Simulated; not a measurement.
# Pb2SrAl2, a composed functional: a self-consistent calculation at fixed positions

Program: an electronic-structure code (development build), plane waves with its own PAW datasets. The cell matches entry 7222882 of the Crystallography Open Database, at 1.037 times its volume per atom.

## Input

Lengths are in Å, energies in eV and positions fractional. Keys for the starting density, mixing and convergence are left out.

```yaml
crystal:
  lattice:
    - [0.0, 4.514561, 0.0]
    - [4.514561, 0.0, 0.0]
    - [2.25728, 2.25728, -5.663446]
  atoms:
    - { symbol: Pb, position: [0.378, 0.378, 0.244] }
    - { symbol: Pb, position: [0.622, 0.622, 0.756] }
    - { symbol: Sr, position: [0.0, 0.0, 0.0] }
    - { symbol: Al, position: [0.75, 0.25, 0.5] }
    - { symbol: Al, position: [0.25, 0.75, 0.5] }
kpoints:
  mp_grid: { grid: [4, 4, 3], shift: [0.0, 0.0, 0.0] }
magnetization:
  spin_polarized: false
scf:
  occupations: { method: fermi_dirac }
  lower_state_search: "off"
hamiltonian:
  pseudopotentials: { kind: paw }
  xc: { exchange: { rpbe: 0.64, b88: 0.36 }, correlation: pbesol }
basis:
  ecutwfc: 420
```

## Result

- Free energy: -28540.3647 eV per cell, -5708.0729 eV per atom (its zero depends on the PAW datasets)
- Energy extrapolated to zero smearing: -28540.3336 eV per cell
- Valence electrons: 44
- k-points at the start of the run: 17
- Spin: not polarised

Electrons near each atom are the smooth valence density's integral over a sphere (radii in Å: Pb 1.40, Sr 1.40, Al 1.40). The spheres may overlap, only waves up to 11 Å⁻¹ are summed, and the values aren't ionic charges.

| Atom | Electrons |
|---|---|
| Pb 1 | 12.44 |
| Pb 2 | 12.44 |
| Sr 3 | 8.08 |
| Al 4 | 2.18 |
| Al 5 | 2.18 |

Long-wave Fourier components of the smooth valence density, as its integral over the cell times exp(-iG·r), in electrons:

| h k l | d, Å | Re | Im |
|---|---|---|---|
| 0 0 1 | 5.663 | 4.64 | 0.00 |
| 0 1 0 | 4.194 | -7.95 | 0.00 |
| 0 1 1 | 4.194 | -7.96 | 0.00 |
| 1 0 0 | 4.194 | -7.95 | 0.00 |
| 1 0 1 | 4.194 | -7.96 | 0.00 |
| 1 -1 0 | 3.192 | 19.6 | 0.00 |
| 1 1 1 | 3.192 | 19.7 | 0.00 |
| 0 1 2 | 2.896 | 14.0 | 0.00 |
| 0 1 -1 | 2.896 | 14.0 | 0.00 |
| 1 0 2 | 2.896 | 14.0 | 0.00 |
| 1 0 -1 | 2.896 | 14.0 | 0.00 |
| 0 0 2 | 2.832 | -9.23 | 0.00 |
| 1 1 0 | 2.781 | 5.36 | 0.00 |
| 1 1 2 | 2.781 | 5.36 | 0.00 |

This state isn't known to be the ground state.
